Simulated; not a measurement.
# Fe4O10P2, r2SCAN: a self-consistent calculation at fixed positions

Program: an electronic-structure code (development build), plane waves with its own PAW datasets. The cell is a slab in vacuum. It was generated, and needn't be a real material.

## Input

Lengths are in Å, energies in eV and positions fractional. Keys for the starting density, mixing and convergence are left out.

```yaml
crystal:
  lattice:
    - [7.366265, 0.0, 0.0]
    - [-2.050751, 5.110175, 0.0]
    - [0.0, 0.0, 16.889903]
  atoms:
    - { symbol: Fe, position: [0.889852, 0.407633, 0.111774] }
    - { symbol: Fe, position: [0.217144, 0.845169, 0.258644] }
    - { symbol: Fe, position: [0.374355, 0.969332, 0.109017] }
    - { symbol: Fe, position: [0.899048, 0.954326, 0.109132] }
    - { symbol: O, position: [0.412289, 0.208628, 0.196029] }
    - { symbol: O, position: [0.868236, 0.715359, 0.016005] }
    - { symbol: O, position: [0.369679, 0.666883, 0.019052] }
    - { symbol: O, position: [0.900955, 0.199755, 0.204561] }
    - { symbol: O, position: [0.396519, 0.701314, 0.198718] }
    - { symbol: O, position: [0.701985, 0.590186, 0.173115] }
    - { symbol: O, position: [0.405387, 0.217784, 0.012724] }
    - { symbol: O, position: [0.059775, 0.262469, 0.04365] }
    - { symbol: O, position: [0.688965, 0.086622, 0.074806] }
    - { symbol: O, position: [0.078425, 0.796715, 0.137016] }
    - { symbol: P, position: [0.924929, 0.200675, 0.2853] }
    - { symbol: P, position: [0.527695, 0.514745, 0.224693] }
kpoints:
  mp_grid: { grid: [3, 4, 1], shift: [0.0, 0.0, 0.0] }
magnetization:
  spin_polarized: false
scf:
  occupations: { method: methfessel_paxton, width: 0.055 }
  lower_state_search: "off"
hamiltonian:
  pseudopotentials: { kind: paw }
  xc: r2scan
basis:
  ecutwfc: 500
```

## Result

- Free energy: -25117.7949 eV per cell, -1569.8622 eV per atom (its zero depends on the PAW datasets)
- Energy extrapolated to zero smearing: -25117.7934 eV per cell
- Valence electrons: 134
- k-points at the start of the run: 7
- Spin: not polarised

Electrons near each atom are the smooth valence density's integral over a sphere (radii in Å: Fe 1.40, O 0.95, P 1.39). The spheres may overlap, only waves up to 11 Å⁻¹ are summed, and the values aren't ionic charges.

| Atom | Electrons |
|---|---|
| Fe 1 | 15.69 |
| Fe 2 | 15.00 |
| Fe 3 | 15.48 |
| Fe 4 | 15.98 |
| O 5 | 5.79 |
| O 6 | 5.29 |
| O 7 | 5.15 |
| O 8 | 6.06 |
| O 9 | 5.72 |
| O 10 | 5.93 |
| O 11 | 5.17 |
| O 12 | 5.33 |
| O 13 | 5.49 |
| O 14 | 5.60 |
| P 15 | 6.17 |
| P 16 | 7.34 |

Long-wave Fourier components of the smooth valence density, as its integral over the cell times exp(-iG·r), in electrons:

| h k l | d, Å | Re | Im |
|---|---|---|---|
| 0 0 1 | 16.890 | 76.5 | -87.9 |
| 0 0 2 | 8.445 | -7.10 | -74.1 |
| 1 0 0 | 6.836 | 12.3 | -4.53 |
| 1 0 1 | 6.337 | 1.78 | -3.15 |
| 1 0 -1 | 6.337 | 12.9 | 13.9 |
| 0 0 3 | 5.630 | -20.7 | -24.0 |
| 1 0 2 | 5.314 | 12.1 | 1.11 |
| 1 0 -2 | 5.314 | -8.17 | 20.5 |
| 0 1 0 | 5.110 | 20.4 | 7.05 |
| 1 -1 0 | 5.105 | -16.9 | -11.2 |
| 0 1 1 | 4.891 | 18.5 | -15.3 |
| 0 1 -1 | 4.891 | 3.56 | 14.4 |
| 1 -1 1 | 4.887 | -15.8 | 10.9 |
| 1 -1 -1 | 4.887 | 3.41 | -18.6 |

This state isn't known to be the ground state.
